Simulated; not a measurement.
# Ni6Ta2N, PBE: a self-consistent calculation at fixed positions

Program: an electronic-structure code (development build), plane waves with its own PAW datasets. The cell is a crystal's, with a point defect. It was generated, and needn't be a real material.

## Input

Lengths are in Å, energies in eV and positions fractional. Keys for the starting density, mixing and convergence are left out.

```yaml
crystal:
  lattice:
    - [5.049718, -0.063898, 0.059793]
    - [-0.053102, 4.268439, 0.048603]
    - [0.053105, 0.051942, 4.521063]
  atoms:
    - { symbol: Ni, position: [0.028434, 0.489342, 0.349632] }
    - { symbol: Ni, position: [0.49899, 0.988071, 0.681035] }
    - { symbol: Ni, position: [0.234675, 0.007896, 0.161046] }
    - { symbol: Ni, position: [0.744744, 0.000252, 0.205579] }
    - { symbol: Ni, position: [0.758337, 0.478774, 0.83366] }
    - { symbol: Ni, position: [0.241292, 0.498016, 0.842594] }
    - { symbol: Ta, position: [0.998204, 0.01729, 0.659279] }
    - { symbol: Ta, position: [0.472337, 0.481651, 0.336574] }
    - { symbol: "N", position: [0.509493, 0.159049, 0.987663] }
kpoints:
  mp_grid: { grid: [4, 4, 4], shift: [0.5, 0.0, 0.0] }
magnetization:
  spin_polarized: false
scf:
  occupations: { method: cold, width: 0.0156 }
  lower_state_search: "off"
hamiltonian:
  pseudopotentials: { kind: paw }
  xc: pbe
total_charge: 1
basis:
  ecutwfc: 420
```

## Result

- Free energy: -55306.5019 eV per cell, -6145.1669 eV per atom (its zero depends on the PAW datasets)
- Energy extrapolated to zero smearing: -55306.5018 eV per cell
- Valence electrons: 138
- k-points at the start of the run: 32
- Spin: not polarised

Electrons near each atom are the smooth valence density's integral over a sphere (radii in Å: Ni 1.38, Ta 1.40, N 1.02). The spheres may overlap, only waves up to 11 Å⁻¹ are summed, and the values aren't ionic charges.

| Atom | Electrons |
|---|---|
| Ni 1 | 18.22 |
| Ni 2 | 19.05 |
| Ni 3 | 18.84 |
| Ni 4 | 18.67 |
| Ni 5 | 18.16 |
| Ni 6 | 18.19 |
| Ta 7 | 11.42 |
| Ta 8 | 11.56 |
| N 9 | 5.68 |

Long-wave Fourier components of the smooth valence density, as its integral over the cell times exp(-iG·r), in electrons:

| h k l | d, Å | Re | Im |
|---|---|---|---|
| 1 0 0 | 5.047 | -1.52 | -4.28 |
| 0 0 1 | 4.519 | 7.53 | 0.00 |
| 0 1 0 | 4.267 | 2.22 | -8.32 |
| 1 0 1 | 3.408 | -6.61 | -13.5 |
| 1 0 -1 | 3.327 | -2.66 | 9.72 |
| 1 -1 0 | 3.300 | -17.2 | 3.30 |
| 1 1 0 | 3.218 | -15.5 | 4.83 |
| 0 1 1 | 3.139 | 0.18 | -16.4 |
| 0 1 -1 | 3.067 | 1.03 | 9.97 |
| 1 -1 -1 | 2.668 | 0.94 | -2.14 |
| 1 1 1 | 2.663 | 11.4 | -2.27 |
| 1 -1 1 | 2.662 | 7.73 | -13.1 |
| 1 1 -1 | 2.582 | 0.38 | 0.19 |
| 2 0 0 | 2.524 | -12.4 | -5.91 |

This state isn't known to be the ground state.
